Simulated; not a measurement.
# Se2Rh2, PBEsol: a self-consistent calculation at fixed positions

Program: an electronic-structure code (development build), plane waves with its own PAW datasets. The cell is strained, with displaced atoms. It was generated, and needn't be a real material.

## Input

Lengths are in Å, energies in eV and positions fractional. Keys for the starting density, mixing and convergence are left out.

```yaml
crystal:
  lattice:
    - [1.876226, 3.229136, 0.014515]
    - [-1.805151, 3.188101, 0.025449]
    - [-0.016565, 0.034957, 5.75843]
  atoms:
    - { symbol: Se, position: [0.346506, 0.302487, 0.247645] }
    - { symbol: Se, position: [0.729412, 0.607643, 0.761202] }
    - { symbol: Rh, position: [0.958915, 0.114723, 0.018583] }
    - { symbol: Rh, position: [0.992973, 0.991298, 0.520906] }
kpoints:
  mp_grid: { grid: [6, 6, 3], shift: [0.0, 0.0, 0.5] }
magnetization:
  spin_polarized: false
scf:
  occupations: { method: fermi_dirac }
  lower_state_search: "off"
hamiltonian:
  pseudopotentials: { kind: paw }
  xc: pbesol
basis:
  ecutwfc: 420
```

## Result

- Free energy: -23525.9621 eV per cell, -5881.4905 eV per atom (its zero depends on the PAW datasets)
- Energy extrapolated to zero smearing: -23525.9088 eV per cell
- Valence electrons: 66
- k-points at the start of the run: 56
- Spin: not polarised

Electrons near each atom are the smooth valence density's integral over a sphere (radii in Å: Se 1.40, Rh 1.40). The spheres may overlap, only waves up to 11 Å⁻¹ are summed, and the values aren't ionic charges.

| Atom | Electrons |
|---|---|
| Se 1 | 15.27 |
| Se 2 | 15.48 |
| Rh 3 | 16.67 |
| Rh 4 | 16.33 |

Long-wave Fourier components of the smooth valence density, as its integral over the cell times exp(-iG·r), in electrons:

| h k l | d, Å | Re | Im |
|---|---|---|---|
| 0 0 1 | 5.758 | 1.22 | 0.18 |
| 1 0 0 | 3.224 | 14.3 | 5.34 |
| 1 1 0 | 3.208 | 8.77 | -4.52 |
| 0 1 0 | 3.162 | 7.13 | -10.4 |
| 0 0 2 | 2.879 | -0.85 | -3.96 |
| 1 1 1 | 2.817 | 15.0 | -4.97 |
| 1 0 1 | 2.814 | -19.0 | 7.51 |
| 1 0 -1 | 2.812 | 18.0 | -2.05 |
| 1 1 -1 | 2.788 | -17.8 | -7.04 |
| 0 1 1 | 2.785 | -20.1 | -11.1 |
| 0 1 -1 | 2.759 | 13.8 | -2.60 |
| 1 1 2 | 2.156 | 23.5 | -6.15 |
| 1 0 2 | 2.148 | 19.1 | -2.73 |
| 1 0 -2 | 2.146 | 20.8 | 4.46 |

This state isn't known to be the ground state.
